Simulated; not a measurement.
# Au2Sb3La2Bi, r2SCAN: a self-consistent calculation at fixed positions

Program: an electronic-structure code (development build), plane waves with its own PAW datasets. The cell is a crystal's, with a point defect. It was generated, and needn't be a real material.

## Input

Lengths are in Å, energies in eV and positions fractional. Keys for the starting density, mixing and convergence are left out.

```yaml
crystal:
  lattice:
    - [4.409627, 0.011747, 0.043332]
    - [0.011747, 4.414591, -0.159513]
    - [0.101901, -0.375122, 10.169017]
  atoms:
    - { symbol: Au, position: [0.734805, 0.194188, 0.966742] }
    - { symbol: Au, position: [0.262018, 0.677521, 0.999166] }
    - { symbol: Sb, position: [0.227834, 0.194054, 0.181523] }
    - { symbol: Sb, position: [0.686578, 0.711195, 0.826264] }
    - { symbol: La, position: [0.233967, 0.242637, 0.797079] }
    - { symbol: La, position: [0.868306, 0.730777, 0.262228] }
    - { symbol: Bi, position: [0.734534, 0.21269, 0.478888] }
    - { symbol: Sb, position: [0.286698, 0.806803, 0.529187] }
kpoints:
  mp_grid: { grid: [4, 4, 2], shift: [0.5, 0.5, 0.5] }
magnetization:
  spin_polarized: false
scf:
  occupations: { method: fermi_dirac, width: 0.1431 }
  lower_state_search: "off"
hamiltonian:
  pseudopotentials: { kind: paw }
  xc: r2scan
basis:
  ecutwfc: 500
```

## Result

- Free energy: -70766.9810 eV per cell, -8845.8726 eV per atom (its zero depends on the PAW datasets)
- Energy extrapolated to zero smearing: -70766.9212 eV per cell
- Valence electrons: 120
- k-points at the start of the run: 16
- Spin: not polarised

Electrons near each atom are the smooth valence density's integral over a sphere (radii in Å: Au 1.40, Sb 1.40, La 1.40, Bi 1.40). The spheres may overlap, only waves up to 11 Å⁻¹ are summed, and the values aren't ionic charges.

| Atom | Electrons |
|---|---|
| Au 1 | 18.15 |
| Au 2 | 18.11 |
| Sb 3 | 13.34 |
| Sb 4 | 13.50 |
| La 5 | 8.47 |
| La 6 | 8.40 |
| Bi 7 | 13.01 |
| Sb 8 | 13.19 |

Long-wave Fourier components of the smooth valence density, as its integral over the cell times exp(-iG·r), in electrons:

| h k l | d, Å | Re | Im |
|---|---|---|---|
| 0 0 1 | 10.147 | 22.6 | 3.87 |
| 0 0 2 | 5.074 | 24.6 | 11.3 |
| 1 0 0 | 4.409 | -3.89 | -2.93 |
| 0 1 0 | 4.406 | 5.76 | -0.18 |
| 0 1 -1 | 4.154 | 0.23 | 1.37 |
| 1 0 1 | 4.074 | -8.72 | -11.4 |
| 1 0 -1 | 4.014 | 7.85 | 7.25 |
| 0 1 1 | 3.938 | -14.6 | -5.49 |
| 0 1 -2 | 3.454 | 5.46 | 3.92 |
| 0 0 3 | 3.382 | -14.9 | 12.6 |
| 1 0 2 | 3.362 | -30.6 | -3.14 |
| 1 0 -2 | 3.295 | 15.8 | 3.41 |
| 0 1 2 | 3.212 | 0.57 | -2.65 |
| 1 1 0 | 3.127 | 14.8 | -0.60 |

This state isn't known to be the ground state.
